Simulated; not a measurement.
# Ru3Zr3Si3, a composed functional: a self-consistent calculation at fixed positions

Program: an electronic-structure code (development build), plane waves with its own PAW datasets. The cell is strained, with displaced atoms. It was generated, and needn't be a real material.

## Input

Lengths are in Å, energies in eV and positions fractional. Keys for the starting density, mixing and convergence are left out.

```yaml
crystal:
  lattice:
    - [3.323077, 5.717548, 0.013781]
    - [-3.492545, 5.81539, 0.092924]
    - [-0.043477, 0.033843, 3.773226]
  atoms:
    - { symbol: Ru, position: [0.258423, 0.754168, 0.992234] }
    - { symbol: Ru, position: [0.760422, 0.997938, 0.006635] }
    - { symbol: Ru, position: [0.005371, 0.245085, 0.982641] }
    - { symbol: Zr, position: [0.580574, 0.418291, 0.51155] }
    - { symbol: Zr, position: [0.421661, 0.008062, 0.480876] }
    - { symbol: Zr, position: [0.990247, 0.584872, 0.493234] }
    - { symbol: Si, position: [0.00676, 0.000641, 0.499522] }
    - { symbol: Si, position: [0.349171, 0.320825, 0.991404] }
    - { symbol: Si, position: [0.685279, 0.65052, 0.023325] }
kpoints:
  mp_grid: { grid: [3, 3, 5], shift: [0.5, 0.0, 0.5] }
magnetization:
  spin_polarized: false
scf:
  occupations: { method: fermi_dirac }
  lower_state_search: "off"
hamiltonian:
  pseudopotentials: { kind: paw }
  xc: { exchange: rpw86, correlation: lda }
basis:
  ecutwfc: 420
```

## Result

- Free energy: -32706.0081 eV per cell, -3634.0009 eV per atom (its zero depends on the PAW datasets)
- Energy extrapolated to zero smearing: -32705.9416 eV per cell
- Valence electrons: 96
- k-points at the start of the run: 23
- Spin: not polarised

Electrons near each atom are the smooth valence density's integral over a sphere (radii in Å: Ru 1.40, Zr 1.40, Si 1.40). The spheres may overlap, only waves up to 11 Å⁻¹ are summed, and the values aren't ionic charges.

| Atom | Electrons |
|---|---|
| Ru 1 | 15.25 |
| Ru 2 | 15.32 |
| Ru 3 | 15.32 |
| Zr 4 | 10.12 |
| Zr 5 | 10.09 |
| Zr 6 | 10.10 |
| Si 7 | 3.89 |
| Si 8 | 3.83 |
| Si 9 | 3.86 |

Long-wave Fourier components of the smooth valence density, as its integral over the cell times exp(-iG·r), in electrons:

| h k l | d, Å | Re | Im |
|---|---|---|---|
| 0 1 0 | 5.940 | 7.50 | -0.43 |
| 1 0 0 | 5.792 | 6.72 | 0.43 |
| 1 1 0 | 5.764 | 6.79 | -0.87 |
| 0 0 1 | 3.772 | 14.1 | 0.48 |
| 1 -1 0 | 3.406 | -12.5 | 8.01 |
| 1 2 0 | 3.389 | -13.1 | 9.69 |
| 2 1 0 | 3.307 | -15.8 | -9.25 |
| 0 1 1 | 3.227 | 14.1 | -0.99 |
| 1 1 1 | 3.182 | 14.2 | 1.05 |
| 1 0 -1 | 3.176 | 11.7 | -1.74 |
| 1 0 1 | 3.146 | 13.0 | 0.45 |
| 0 1 -1 | 3.143 | 11.5 | 1.49 |
| 1 1 -1 | 3.131 | 11.8 | -2.82 |
| 0 2 0 | 2.970 | 2.06 | -0.79 |

This state isn't known to be the ground state.
